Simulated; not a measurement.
# Na5ReO6, r2SCAN: a self-consistent calculation at fixed positions

Program: an electronic-structure code (development build), plane waves with its own PAW datasets. The cell is a slab in vacuum. It was generated, and needn't be a real material.

## Input

Lengths are in Å, energies in eV and positions fractional. Keys for the starting density, mixing and convergence are left out.

```yaml
crystal:
  lattice:
    - [8.023819, 0.0, 0.0]
    - [-0.596507, 4.995098, 0.0]
    - [0.0, 0.0, 12.071266]
  atoms:
    - { symbol: Na, position: [0.927391, 0.404091, 0.044664] }
    - { symbol: Na, position: [0.776094, 0.828632, 0.128047] }
    - { symbol: Na, position: [0.254345, 0.328047, 0.128249] }
    - { symbol: Na, position: [0.424678, 0.889714, 0.044722] }
    - { symbol: Na, position: [0.15799, 0.771482, 0.20493] }
    - { symbol: Re, position: [0.618708, 0.277632, 0.217883] }
    - { symbol: O, position: [0.038904, 0.069746, 0.106443] }
    - { symbol: O, position: [0.537556, 0.523667, 0.146598] }
    - { symbol: O, position: [0.647439, 0.185198, 0.06894] }
    - { symbol: O, position: [0.149476, 0.688111, 0.033054] }
    - { symbol: O, position: [0.429323, 0.087321, 0.200416] }
    - { symbol: O, position: [0.822342, 0.469501, 0.200984] }
kpoints:
  mp_grid: { grid: [3, 4, 1], shift: [0.0, 0.0, 0.0] }
magnetization:
  spin_polarized: false
scf:
  occupations: { method: fermi_dirac }
  lower_state_search: "off"
hamiltonian:
  pseudopotentials: { kind: paw }
  xc: r2scan
basis:
  ecutwfc: 500
```

## Result

- Free energy: -21729.1537 eV per cell, -1810.7628 eV per atom (its zero depends on the PAW datasets)
- Energy extrapolated to zero smearing: -21729.0292 eV per cell
- Valence electrons: 96
- k-points at the start of the run: 7
- Spin: not polarised

Electrons near each atom are the smooth valence density's integral over a sphere (radii in Å: Na 1.40, Re 1.40, O 0.95). The spheres may overlap, only waves up to 11 Å⁻¹ are summed, and the values aren't ionic charges.

| Atom | Electrons |
|---|---|
| Na 1 | 8.67 |
| Na 2 | 8.60 |
| Na 3 | 8.65 |
| Na 4 | 8.51 |
| Na 5 | 8.47 |
| Re 6 | 15.44 |
| O 7 | 5.50 |
| O 8 | 5.88 |
| O 9 | 5.72 |
| O 10 | 5.48 |
| O 11 | 5.90 |
| O 12 | 5.78 |

Long-wave Fourier components of the smooth valence density, as its integral over the cell times exp(-iG·r), in electrons:

| h k l | d, Å | Re | Im |
|---|---|---|---|
| 0 0 1 | 12.071 | 57.6 | -63.2 |
| 1 0 0 | 7.967 | -6.51 | 4.39 |
| 1 0 1 | 6.649 | 6.49 | 7.92 |
| 1 0 -1 | 6.649 | -4.83 | -8.70 |
| 0 0 2 | 6.036 | -5.53 | -58.8 |
| 0 1 0 | 4.995 | -2.25 | -8.53 |
| 1 0 2 | 4.811 | 12.1 | -3.26 |
| 1 0 -2 | 4.811 | 7.40 | -8.24 |
| 0 1 1 | 4.615 | -8.90 | 0.69 |
| 0 1 -1 | 4.615 | 8.83 | -3.90 |
| 1 -1 0 | 4.478 | -18.7 | -16.3 |
| 1 -1 1 | 4.198 | -28.8 | 5.71 |
| 1 -1 -1 | 4.198 | 5.48 | -7.70 |
| 0 0 3 | 4.024 | -22.5 | -16.4 |

This state isn't known to be the ground state.
